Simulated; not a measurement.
# KF2, PBE: a self-consistent calculation at fixed positions

Program: an electronic-structure code (development build), plane waves with its own PAW datasets. The cell is a known structure type with other elements put in, then strained and with its atoms displaced. It was generated, and needn't be a real material.

## Input

Lengths are in Å, energies in eV and positions fractional. Keys for the starting density, mixing and convergence are left out.

```yaml
crystal:
  lattice:
    - [-0.002443, 3.15682, 3.1675]
    - [3.157976, -0.000213, 3.16527]
    - [3.170311, 3.166925, -0.012548]
  atoms:
    - { symbol: K, position: [0.995941, 0.026501, 0.942324] }
    - { symbol: F, position: [0.264485, 0.261276, 0.237657] }
    - { symbol: F, position: [0.756108, 0.780666, 0.710719] }
kpoints:
  mp_grid: { grid: [5, 5, 5], shift: [0.0, 0.0, 0.0] }
magnetization:
  spin_polarized: false
scf:
  occupations: { method: tetrahedron }
  lower_state_search: "off"
hamiltonian:
  pseudopotentials: { kind: paw }
  xc: pbe
basis:
  ecutwfc: 420
```

## Result

- Free energy: -3153.8096 eV per cell, -1051.2699 eV per atom (its zero depends on the PAW datasets)
- Valence electrons: 23
- k-points at the start of the run: 63
- Spin: not polarised

Electrons near each atom are the smooth valence density's integral over a sphere (radii in Å: K 1.40, F 0.96). The spheres may overlap, only waves up to 11 Å⁻¹ are summed, and the values aren't ionic charges.

| Atom | Electrons |
|---|---|
| K 1 | 7.84 |
| F 2 | 6.48 |
| F 3 | 6.48 |

Long-wave Fourier components of the smooth valence density, as its integral over the cell times exp(-iG·r), in electrons:

| h k l | d, Å | Re | Im |
|---|---|---|---|
| 0 0 1 | 3.670 | 4.55 | 1.94 |
| 1 0 0 | 3.654 | 5.60 | 0.17 |
| 0 1 0 | 3.651 | 6.55 | -1.08 |
| 1 1 1 | 3.651 | 6.37 | 1.28 |
| 1 1 0 | 3.173 | -5.69 | 1.43 |
| 0 1 1 | 3.165 | -5.95 | 0.70 |
| 1 0 1 | 3.162 | -6.13 | 0.93 |
| 1 0 -1 | 2.246 | 12.0 | -3.17 |
| 0 1 -1 | 2.243 | 11.4 | -4.33 |
| 1 1 2 | 2.240 | 11.6 | 3.08 |
| 2 1 1 | 2.236 | 12.2 | 0.01 |
| 1 2 1 | 2.236 | 12.2 | -1.25 |
| 1 -1 0 | 2.234 | 12.2 | 1.27 |
| 1 1 -1 | 1.917 | 3.21 | -1.60 |

This state isn't known to be the ground state.
